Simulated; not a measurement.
# Tm2Ga6, PBE: a self-consistent calculation at fixed positions

Program: an electronic-structure code (development build), plane waves with its own PAW datasets. The cell matches entry 4001870 of the Crystallography Open Database, at 0.986 times its volume per atom.

## Input

Lengths are in Å, energies in eV and positions fractional. Keys for the starting density, mixing and convergence are left out.

```yaml
crystal:
  lattice:
    - [4.18280323, 4.18280323, 0.0]
    - [4.18280323, -4.18280323, 0.0]
    - [0.0, 0.0, 4.18280323]
  atoms:
    - { symbol: Tm, position: [0.0, 0.0, 0.0] }
    - { symbol: Tm, position: [0.5, 0.5, 0.0] }
    - { symbol: Ga, position: [0.25, 0.75, 0.5] }
    - { symbol: Ga, position: [0.75, 0.25, 0.5] }
    - { symbol: Ga, position: [0.25, 0.25, 0.5] }
    - { symbol: Ga, position: [0.75, 0.75, 0.5] }
    - { symbol: Ga, position: [0.0, 0.5, 0.0] }
    - { symbol: Ga, position: [0.5, 0.0, 0.0] }
  symmetry: { detect: false, time_reversal: true }
kpoints:
  mp_grid: { grid: [3, 3, 4], shift: [0.5, 0.5, 0.0] }
magnetization:
  spin_polarized: true
scf:
  occupations: { method: fermi_dirac }
  lower_state_search: "off"
hamiltonian:
  pseudopotentials: { kind: paw }
  xc: pbe
basis:
  ecutwfc: 420
```

## Result

- Free energy: -48525.0875 eV per cell, -6065.6359 eV per atom (its zero depends on the PAW datasets)
- Energy extrapolated to zero smearing: -48524.8454 eV per cell
- Valence electrons: 124
- k-points at the start of the run: 19
- Spin: collinear
- Total spin moment of the cell: about 2.7 μB

Electrons near each atom are the smooth valence density's integral over a sphere (radii in Å: Tm 1.40, Ga 1.40). The spheres may overlap, only waves up to 11 Å⁻¹ are summed, and the values aren't ionic charges. The spin moments are the program's own, from other spheres that don't overlap.

| Atom | Electrons | Spin moment, μB |
|---|---|---|
| Tm 1 | 21.02 | 1.38 |
| Tm 2 | 21.02 | 1.38 |
| Ga 3 | 12.00 | 0.00 |
| Ga 4 | 12.00 | 0.00 |
| Ga 5 | 12.00 | 0.00 |
| Ga 6 | 12.00 | 0.00 |
| Ga 7 | 12.02 | 0.00 |
| Ga 8 | 12.02 | 0.00 |

Long-wave Fourier components of the smooth valence density, as its integral over the cell times exp(-iG·r), in electrons:

| h k l | d, Å | Re | Im |
|---|---|---|---|
| 0 0 1 | 4.183 | 15.9 | 0.00 |
| 1 1 0 | 4.183 | 15.8 | 0.00 |
| 1 -1 0 | 4.183 | 15.8 | 0.00 |
| 0 2 0 | 2.958 | 13.1 | 0.00 |
| 1 1 1 | 2.958 | 13.1 | 0.00 |
| 1 1 -1 | 2.958 | 13.1 | 0.00 |
| 1 -1 1 | 2.958 | 13.1 | 0.00 |
| 1 -1 -1 | 2.958 | 13.1 | 0.00 |
| 2 0 0 | 2.958 | 13.1 | 0.00 |
| 0 2 1 | 2.415 | 74.7 | 0.00 |
| 0 2 -1 | 2.415 | 74.7 | 0.00 |
| 2 0 1 | 2.415 | 74.7 | 0.00 |
| 2 0 -1 | 2.415 | 74.7 | 0.00 |
| 0 0 2 | 2.091 | 67.0 | 0.00 |

This state isn't known to be the ground state. An open f shell has many self-consistent states, and a run often ends in a higher one.
